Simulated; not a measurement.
# NAuCa3, a composed functional: a self-consistent calculation at fixed positions

Program: an electronic-structure code (development build), plane waves with its own PAW datasets. The cell is strained, with displaced atoms. It was generated, and needn't be a real material.

## Input

Lengths are in Å, energies in eV and positions fractional. Keys for the starting density, mixing and convergence are left out.

```yaml
crystal:
  lattice:
    - [4.564151, -0.014823, -0.050876]
    - [-0.014823, 4.67418, -0.096398]
    - [-0.050876, -0.096398, 4.835345]
  atoms:
    - { symbol: "N", position: [0.522474, 0.478613, 0.497447] }
    - { symbol: Au, position: [0.080364, 0.015593, 0.046142] }
    - { symbol: Ca, position: [0.043479, 0.489204, 0.522342] }
    - { symbol: Ca, position: [0.532226, 0.982558, 0.519048] }
    - { symbol: Ca, position: [0.46686, 0.443446, 0.018774] }
kpoints:
  mp_grid: { grid: [2, 2, 2], shift: [0, 0, 0] }
magnetization:
  spin_polarized: false
scf:
  occupations: { method: fermi_dirac }
hamiltonian:
  pseudopotentials: { kind: paw }
  xc:
    exchange: pbe
    correlation: pbe
    exx: { coeff: 0.143, omega: 0.174 }
basis:
  ecutwfc: 420
```

## Result

The hybrid ran on the mesh above. Its free energy and density were then corrected to a 4×4×4 mesh, by adding the change that a PBE run showed between the two meshes.

- Free energy: -18989.6574 eV per cell, -3797.9315 eV per atom (its zero depends on the PAW datasets)
- Valence electrons: 54
- k-points at the start of the run: 8
- Spin: not polarised

Electrons near each atom are the smooth valence density's integral over a sphere (radii in Å: N 1.02, Au 1.40, Ca 1.40). The spheres may overlap, only waves up to 11 Å⁻¹ are summed, and the values aren't ionic charges.

| Atom | Electrons |
|---|---|
| N 1 | 4.87 |
| Au 2 | 17.88 |
| Ca 3 | 8.71 |
| Ca 4 | 8.64 |
| Ca 5 | 8.66 |

Long-wave Fourier components of the smooth valence density, as the integral over the cell of the density times exp(-iG·r), in electrons:

| h k l | d, Å | Re | Im |
|---|---|---|---|
| 0 0 1 | 4.831 | 2.83 | -3.51 |
| 0 1 0 | 4.671 | 3.83 | -4.46 |
| 1 0 0 | 4.563 | 1.52 | -8.87 |
| 0 1 -1 | 3.429 | 11.3 | -0.02 |
| 1 0 -1 | 3.354 | 10.6 | -5.04 |
| 0 1 1 | 3.292 | 9.71 | -6.03 |
| 1 0 1 | 3.282 | 6.86 | -9.54 |
| 1 -1 0 | 3.276 | 9.87 | -3.07 |
| 1 1 0 | 3.253 | 7.43 | -2.25 |
| 1 1 -1 | 2.755 | 21.4 | -0.20 |
| 1 -1 1 | 2.728 | 19.3 | -11.9 |
| 1 -1 -1 | 2.695 | 22.5 | -2.46 |
| 1 1 1 | 2.645 | 17.5 | -8.71 |
| 0 0 2 | 2.416 | 24.0 | -8.42 |

This state isn't known to be the ground state.
